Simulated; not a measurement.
# C2CuRb, a composed functional: a self-consistent calculation at fixed positions

Program: an electronic-structure code (development build), plane waves with its own PAW datasets. The cell is strained, with displaced atoms. It was generated, and needn't be a real material.

## Input

Lengths are in Å, energies in eV and positions fractional. Keys for the starting density, mixing and convergence are left out.

```yaml
crystal:
  lattice:
    - [4.315035, -0.002326, 0.002722]
    - [-0.002326, 4.320666, -0.000907]
    - [0.003001, -0.001, 4.768263]
  atoms:
    - { symbol: C, position: [0.000226, 0.00302, 0.379135] }
    - { symbol: C, position: [0.999176, 0.000534, 0.623053] }
    - { symbol: Cu, position: [0.997657, 0.994578, 0.995054], spin: 1.0 }
    - { symbol: Rb, position: [0.497485, 0.500792, 0.5031] }
kpoints:
  mp_grid: { grid: [3, 3, 2], shift: [0, 0, 0] }
magnetization:
  spin_polarized: true
scf:
  occupations: { method: fermi_dirac, width: 0.095 }
hamiltonian:
  pseudopotentials: { kind: paw }
  xc:
    exchange: pbe
    correlation: pbe
    exx: { coeff: 0.288, omega: 0.153 }
basis:
  ecutwfc: 420
```

## Result

The hybrid ran on the mesh above. Its free energy and density were then corrected to a 4×4×4 mesh, by adding the change that a PBE run showed between the two meshes.

- Free energy: -10394.7038 eV per cell, -2598.6760 eV per atom (its zero depends on the PAW datasets)
- Valence electrons: 36
- k-points at the start of the run: 10
- Spin: collinear, with every site's spin moment under 0.01 μB

Electrons near each atom are the smooth valence density's integral over a sphere (radii in Å: C 1.06, Cu 1.40, Rb 1.40). The spheres may overlap, only waves up to 11 Å⁻¹ are summed, and the values aren't ionic charges.

| Atom | Electrons |
|---|---|
| C 1 | 4.61 |
| C 2 | 4.67 |
| Cu 3 | 19.18 |
| Rb 4 | 7.50 |

Long-wave Fourier components of the smooth valence density, as the integral over the cell of the density times exp(-iG·r), in electrons:

| h k l | d, Å | Re | Im |
|---|---|---|---|
| 0 0 1 | 4.768 | 5.69 | 0.69 |
| 0 1 0 | 4.321 | 17.0 | 0.52 |
| 1 0 0 | 4.315 | 17.0 | 0.16 |
| 0 1 -1 | 3.202 | 15.9 | 0.12 |
| 1 0 1 | 3.201 | 15.9 | 0.69 |
| 0 1 1 | 3.201 | 15.8 | 0.93 |
| 1 0 -1 | 3.197 | 15.9 | -0.12 |
| 1 -1 0 | 3.055 | 23.9 | -0.13 |
| 1 1 0 | 3.051 | 23.8 | 0.72 |
| 1 -1 1 | 2.574 | 7.37 | 0.15 |
| 1 1 1 | 2.571 | 7.29 | 1.16 |
| 1 -1 -1 | 2.571 | 7.33 | -0.88 |
| 1 1 -1 | 2.570 | 7.40 | 0.14 |
| 0 0 2 | 2.384 | 15.9 | 0.69 |

This state isn't known to be the ground state.
